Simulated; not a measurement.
# Cu3SnSe4, PBE +U: a self-consistent calculation at fixed positions

Program: an electronic-structure code (development build), plane waves with its own PAW datasets. The cell is a known structure type with other elements put in, then strained and with its atoms displaced. It was generated, and needn't be a real material.

## Input

Lengths are in Å, energies in eV and positions fractional. Keys for the starting density, mixing and convergence are left out.

```yaml
crystal:
  lattice:
    - [-0.016355, 5.593653, -0.067847]
    - [5.554867, -0.016355, 0.013831]
    - [2.755476, 2.856246, -5.536051]
  atoms:
    - { symbol: Cu, position: [0.513057, 0.497004, 0.996855], spin: 1, spin_axis: [-0.62802, -0.53012, 0.5697] }
    - { symbol: Sn, position: [0.003644, 0.993702, 0.986116] }
    - { symbol: Se, position: [0.610258, 0.608951, 0.25697] }
    - { symbol: Se, position: [0.406796, 0.886415, 0.723477] }
    - { symbol: Se, position: [0.138786, 0.137008, 0.258762] }
    - { symbol: Se, position: [0.865067, 0.388234, 0.737738] }
    - { symbol: Cu, position: [0.749137, 0.257768, 0.499467], spin: 1, spin_axis: [-0.48032, -0.56004, 0.67502] }
    - { symbol: Cu, position: [0.263687, 0.733401, 0.493806], spin: 1, spin_axis: [0.21717, -0.62139, -0.7528] }
kpoints:
  mp_grid: { grid: [4, 4, 3], shift: [0.5, 0.5, 0.5] }
magnetization:
  noncollinear: true
  spin_orbit: false
scf:
  occupations: { method: cold, width: 0.0892 }
hamiltonian:
  pseudopotentials: { kind: paw }
  xc: pbe
  hubbard:
    projectors: all-electron-ortho-atomic
    sites: [{ species: Cu, l: d, u_eff: 6.75 }]
basis:
  ecutwfc: 420
```

## Result

- Free energy: -47775.7972 eV per cell, -5971.9747 eV per atom (its zero depends on the PAW datasets)
- Energy extrapolated to zero smearing: -47775.7975 eV per cell
- Valence electrons: 135
- k-points at the start of the run: 48
- Spin: spinor wavefunctions, with every site's spin moment under 0.01 μB

Electrons near each atom are the smooth valence density's integral over a sphere (radii in Å: Cu 1.40, Sn 1.40, Se 1.40). The spheres may overlap, only waves up to 11 Å⁻¹ are summed, and the values aren't ionic charges.

| Atom | Electrons |
|---|---|
| Cu 1 | 18.79 |
| Sn 2 | 12.35 |
| Se 3 | 15.24 |
| Se 4 | 15.19 |
| Se 5 | 15.08 |
| Se 6 | 15.20 |
| Cu 7 | 18.86 |
| Cu 8 | 18.76 |

Eigenvalues of the Hubbard occupation matrices (spin and orbital together):

- Cu 1 3d: 0.98 0.98 0.98 0.98 0.98 0.98 0.99 0.99 0.99 0.99
- Cu 7 3d: 0.98 0.98 0.98 0.98 0.98 0.98 0.99 0.99 0.99 0.99
- Cu 8 3d: 0.98 0.98 0.98 0.98 0.98 0.98 0.99 0.99 0.99 0.99

Long-wave Fourier components of the smooth valence density, as its integral over the cell times exp(-iG·r), in electrons:

| h k l | d, Å | Re | Im |
|---|---|---|---|
| 0 0 1 | 5.508 | -10.8 | 0.39 |
| 1 0 1 | 5.036 | -8.44 | 1.92 |
| 0 1 0 | 4.970 | -10.5 | -1.57 |
| 0 1 1 | 4.950 | -5.63 | 1.73 |
| 1 0 0 | 4.938 | -11.7 | 2.15 |
| 1 -1 0 | 3.953 | -5.99 | -0.52 |
| 1 1 1 | 3.930 | -6.12 | 0.26 |
| 1 -1 1 | 3.243 | 55.3 | -47.7 |
| 1 1 2 | 3.220 | 53.2 | 47.0 |
| 1 -1 -1 | 3.180 | 54.4 | 38.9 |
| 1 1 0 | 3.179 | 50.5 | -45.5 |
| 1 0 2 | 3.104 | -4.47 | 2.78 |
| 0 1 -1 | 3.070 | -4.23 | -2.06 |
| 0 1 2 | 3.056 | -6.67 | 0.84 |

This state isn't known to be the ground state.
